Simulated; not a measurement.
# H4PtNa2, PBE: a self-consistent calculation at fixed positions

Program: an electronic-structure code (development build), plane waves with its own PAW datasets. The cell is strained, with displaced atoms. It was generated, and needn't be a real material.

## Input

Lengths are in Å, energies in eV and positions fractional. Keys for the starting density, mixing and convergence are left out.

```yaml
crystal:
  lattice:
    - [-2.643975, 2.640924, 3.41025]
    - [2.642136, -2.641723, 3.409443]
    - [2.644031, 2.641778, -3.410869]
  atoms:
    - { symbol: H, position: [0.211675, 0.233895, 0.442384] }
    - { symbol: H, position: [0.230252, 0.78648, 0.993323] }
    - { symbol: H, position: [0.756696, 0.765569, 0.542106] }
    - { symbol: H, position: [0.811747, 0.211871, 0.00709] }
    - { symbol: Pt, position: [0.999511, 0.994492, 0.988377] }
    - { symbol: Na, position: [0.734105, 0.235143, 0.489877] }
    - { symbol: Na, position: [0.248242, 0.744952, 0.497542] }
kpoints:
  mp_grid: { grid: [4, 4, 5], shift: [0.0, 0.0, 0.0] }
magnetization:
  spin_polarized: false
scf:
  occupations: { method: fermi_dirac }
  lower_state_search: "off"
hamiltonian:
  pseudopotentials: { kind: paw }
  xc: pbe
basis:
  ecutwfc: 420
```

## Result

- Free energy: -15561.7174 eV per cell, -2223.1025 eV per atom (its zero depends on the PAW datasets)
- Energy extrapolated to zero smearing: -15561.7174 eV per cell
- Valence electrons: 40
- k-points at the start of the run: 42
- Spin: not polarised

Electrons near each atom are the smooth valence density's integral over a sphere (radii in Å: H 0.66, Pt 1.40, Na 1.40). The spheres may overlap, only waves up to 11 Å⁻¹ are summed, and the values aren't ionic charges.

| Atom | Electrons |
|---|---|
| H 1 | 0.68 |
| H 2 | 0.72 |
| H 3 | 0.70 |
| H 4 | 0.80 |
| Pt 5 | 17.44 |
| Na 6 | 8.25 |
| Na 7 | 8.25 |

Long-wave Fourier components of the smooth valence density, as its integral over the cell times exp(-iG·r), in electrons:

| h k l | d, Å | Re | Im |
|---|---|---|---|
| 1 0 -1 | 4.179 | 14.7 | -1.01 |
| 0 1 0 | 4.177 | 14.8 | 0.52 |
| 0 1 -1 | 4.177 | 14.5 | -0.54 |
| 1 0 0 | 4.176 | 13.8 | -0.04 |
| 0 0 1 | 3.737 | -1.46 | 0.31 |
| 1 -1 0 | 3.737 | -1.36 | 0.06 |
| 1 1 -1 | 3.410 | 1.26 | -1.64 |
| 1 -1 -1 | 2.643 | 19.7 | -1.45 |
| 1 -1 1 | 2.641 | 19.8 | 0.80 |
| 1 1 -2 | 2.519 | 21.2 | -0.63 |
| 2 0 -1 | 2.519 | 21.2 | 0.73 |
| 0 2 -1 | 2.518 | 21.3 | 0.94 |
| 1 1 0 | 2.518 | 21.1 | 1.53 |
| 1 0 -2 | 2.234 | 7.18 | -1.09 |

This state isn't known to be the ground state.
